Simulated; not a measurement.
# Se, PBE: a self-consistent calculation at fixed positions

Program: an electronic-structure code (development build), plane waves with its own PAW datasets. The system is an isolated atom, molecule or cluster in a periodic box.

## Input

Lengths are in Å, energies in eV and positions fractional. Keys for the starting density, mixing and convergence are left out.

```yaml
crystal:
  lattice:
    - [10.889926, 0.0, 0.0]
    - [0.0, 8.400759, 0.0]
    - [0.0, 0.0, 10.151058]
  atoms:
    - { symbol: Se, position: [0.764156, 0.735439, 0.12851] }
kpoints:
  mp_grid: { grid: [1, 1, 1], shift: [0.0, 0.0, 0.0] }
magnetization:
  spin_polarized: false
scf:
  occupations: { method: fermi_dirac }
  lower_state_search: "off"
hamiltonian:
  pseudopotentials: { kind: paw }
  xc: pbe
basis:
  ecutwfc: 420
```

## Result

- Free energy: -5465.9647 eV per cell, -5465.9647 eV per atom (its zero depends on the PAW datasets)
- Energy extrapolated to zero smearing: -5465.7738 eV per cell
- Valence electrons: 16
- k-points at the start of the run: 1
- Spin: not polarised

Electrons near each atom are the smooth valence density's integral over a sphere (radii in Å: Se 1.40). The spheres may overlap, only waves up to 11 Å⁻¹ are summed, and the values aren't ionic charges.

| Atom | Electrons |
|---|---|
| Se 1 | 14.45 |

Long-wave Fourier components of the smooth valence density, as its integral over the cell times exp(-iG·r), in electrons:

| h k l | d, Å | Re | Im |
|---|---|---|---|
| 1 0 0 | 10.890 | 1.37 | 15.4 |
| 0 0 1 | 10.151 | 10.6 | -11.1 |
| 0 1 0 | 8.401 | -1.37 | 15.0 |
| 1 0 1 | 7.425 | 11.6 | 9.24 |
| 1 0 -1 | 7.425 | -9.74 | 11.1 |
| 1 1 0 | 6.652 | -14.5 | -0.04 |
| 1 -1 0 | 6.652 | 14.3 | -2.61 |
| 0 1 1 | 6.472 | 9.49 | 10.9 |
| 0 1 -1 | 6.472 | -11.3 | 9.00 |
| 1 1 1 | 5.564 | -9.69 | 10.1 |
| 1 1 -1 | 5.564 | -9.64 | -10.1 |
| 1 -1 1 | 5.564 | 7.69 | -11.7 |
| 1 -1 -1 | 5.564 | 11.3 | 8.20 |
| 2 0 0 | 5.445 | -13.7 | 2.46 |

This state isn't known to be the ground state.
